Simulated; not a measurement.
# Br8Th2, PBE: a self-consistent calculation at fixed positions

Program: an electronic-structure code (development build), plane waves with its own PAW datasets. The cell is a known structure type with other elements put in, then strained and with its atoms displaced. It was generated, and needn't be a real material.

## Input

Lengths are in Å, energies in eV and positions fractional. Keys for the starting density, mixing and convergence are left out.

```yaml
crystal:
  lattice:
    - [-4.443662, 4.441898, 3.93004]
    - [4.442881, -4.431583, 3.917451]
    - [4.460621, 4.448542, -3.918336]
  atoms:
    - { symbol: Br, position: [0.192713, 0.913344, 0.289075] }
    - { symbol: Br, position: [0.677274, 0.890179, 0.227962] }
    - { symbol: Br, position: [0.639858, 0.921257, 0.731693] }
    - { symbol: Br, position: [0.672207, 0.450254, 0.781598] }
    - { symbol: Br, position: [0.557917, 0.337139, 0.219831] }
    - { symbol: Br, position: [0.093956, 0.815627, 0.71732] }
    - { symbol: Br, position: [0.097935, 0.327833, 0.777502] }
    - { symbol: Br, position: [0.08352, 0.375806, 0.279065] }
    - { symbol: Th, position: [0.005195, 0.006279, 0.992812] }
    - { symbol: Th, position: [0.736318, 0.239097, 0.49197] }
kpoints:
  mp_grid: { grid: [3, 3, 3], shift: [0.0, 0.5, 0.5] }
magnetization:
  spin_polarized: false
scf:
  occupations: { method: fermi_dirac }
  lower_state_search: "off"
hamiltonian:
  pseudopotentials: { kind: paw }
  xc: pbe
basis:
  ecutwfc: 420
```

## Result

- Free energy: -48746.7441 eV per cell, -4874.6744 eV per atom (its zero depends on the PAW datasets)
- Energy extrapolated to zero smearing: -48746.7441 eV per cell
- Valence electrons: 80
- k-points at the start of the run: 14
- Spin: not polarised

Electrons near each atom are the smooth valence density's integral over a sphere (radii in Å: Br 1.40, Th 1.40). The spheres may overlap, only waves up to 11 Å⁻¹ are summed, and the values aren't ionic charges.

| Atom | Electrons |
|---|---|
| Br 1 | 6.18 |
| Br 2 | 6.25 |
| Br 3 | 6.26 |
| Br 4 | 6.23 |
| Br 5 | 6.24 |
| Br 6 | 6.23 |
| Br 7 | 6.25 |
| Br 8 | 6.19 |
| Th 9 | 8.77 |
| Th 10 | 8.84 |

Long-wave Fourier components of the smooth valence density, as its integral over the cell times exp(-iG·r), in electrons:

| h k l | d, Å | Re | Im |
|---|---|---|---|
| 0 0 1 | 6.303 | -0.29 | 0.00 |
| 1 -1 0 | 6.279 | -0.61 | -0.24 |
| 1 0 0 | 5.891 | 9.94 | 10.1 |
| 1 0 -1 | 5.888 | 9.66 | -9.60 |
| 0 1 0 | 5.886 | 10.5 | -10.0 |
| 0 1 -1 | 5.876 | 8.74 | 7.75 |
| 1 -1 -1 | 4.452 | 14.7 | 0.04 |
| 1 -1 1 | 4.445 | 14.4 | 1.02 |
| 1 1 -1 | 3.924 | -1.93 | -1.55 |
| 0 1 1 | 3.556 | 0.35 | 1.31 |
| 1 0 1 | 3.555 | 1.33 | -0.18 |
| 1 0 -2 | 3.553 | 1.04 | -0.19 |
| 0 1 -2 | 3.549 | 1.15 | -2.32 |
| 2 -1 -1 | 3.548 | 0.74 | 0.62 |

This state isn't known to be the ground state.
